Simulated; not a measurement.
# Cd2CrAs8, r2SCAN: a self-consistent calculation at fixed positions

Program: an electronic-structure code (development build), plane waves with its own PAW datasets. The cell is a crystal's, with a point defect. It was generated, and needn't be a real material.

## Input

Lengths are in Å, energies in eV and positions fractional. Keys for the starting density, mixing and convergence are left out.

```yaml
crystal:
  lattice:
    - [3.45478, 5.265315, 0.092547]
    - [3.44193, -5.25695, -0.049745]
    - [-0.05221, -0.112979, -8.293559]
  atoms:
    - { symbol: Cd, position: [0.988887, 0.998147, 0.000271] }
    - { symbol: Cd, position: [0.998114, 0.998762, 0.501775] }
    - { symbol: Cr, position: [0.354898, 0.642801, 0.747627] }
    - { symbol: As, position: [0.242023, 0.762427, 0.97388] }
    - { symbol: As, position: [0.759514, 0.241867, 0.473657] }
    - { symbol: As, position: [0.765187, 0.245167, 0.030717] }
    - { symbol: As, position: [0.243007, 0.769683, 0.531363] }
    - { symbol: As, position: [0.244059, 0.286125, 0.749483] }
    - { symbol: As, position: [0.756014, 0.711076, 0.246626] }
    - { symbol: As, position: [0.276838, 0.248893, 0.252603] }
    - { symbol: As, position: [0.717824, 0.760379, 0.751649] }
kpoints:
  mp_grid: { grid: [3, 3, 2], shift: [0.5, 0.0, 0.5] }
magnetization:
  spin_polarized: false
scf:
  occupations: { method: fermi_dirac }
  lower_state_search: "off"
hamiltonian:
  pseudopotentials: { kind: paw }
  xc: r2scan
basis:
  ecutwfc: 500
```

## Result

- Free energy: -58825.4302 eV per cell, -5347.7664 eV per atom (its zero depends on the PAW datasets)
- Energy extrapolated to zero smearing: -58825.2751 eV per cell
- Valence electrons: 174
- k-points at the start of the run: 9
- Spin: not polarised

Electrons near each atom are the smooth valence density's integral over a sphere (radii in Å: Cd 1.40, Cr 1.40, As 1.40). The spheres may overlap, only waves up to 11 Å⁻¹ are summed, and the values aren't ionic charges.

| Atom | Electrons |
|---|---|
| Cd 1 | 18.92 |
| Cd 2 | 18.92 |
| Cr 3 | 14.45 |
| As 4 | 13.91 |
| As 5 | 13.58 |
| As 6 | 13.60 |
| As 7 | 14.06 |
| As 8 | 14.19 |
| As 9 | 13.60 |
| As 10 | 13.59 |
| As 11 | 14.15 |

Long-wave Fourier components of the smooth valence density, as its integral over the cell times exp(-iG·r), in electrons:

| h k l | d, Å | Re | Im |
|---|---|---|---|
| 0 0 1 | 8.291 | -0.02 | 13.4 |
| 1 0 0 | 5.773 | 27.0 | -8.64 |
| 0 1 0 | 5.762 | 26.0 | 9.98 |
| 1 -1 0 | 5.260 | 30.4 | 13.1 |
| 1 0 -1 | 4.795 | -18.1 | 9.20 |
| 0 1 1 | 4.741 | -19.5 | -5.23 |
| 0 1 -1 | 4.721 | 18.0 | 6.66 |
| 1 0 1 | 4.683 | 19.1 | -5.98 |
| 1 -1 -1 | 4.497 | 22.1 | 4.00 |
| 1 -1 1 | 4.388 | -21.7 | -1.32 |
| 0 0 2 | 4.145 | 17.6 | -2.04 |
| 1 1 0 | 3.448 | 40.0 | -0.27 |
| 1 0 -2 | 3.408 | 40.7 | 9.77 |
| 0 1 2 | 3.372 | 43.0 | -7.87 |

This state isn't known to be the ground state.
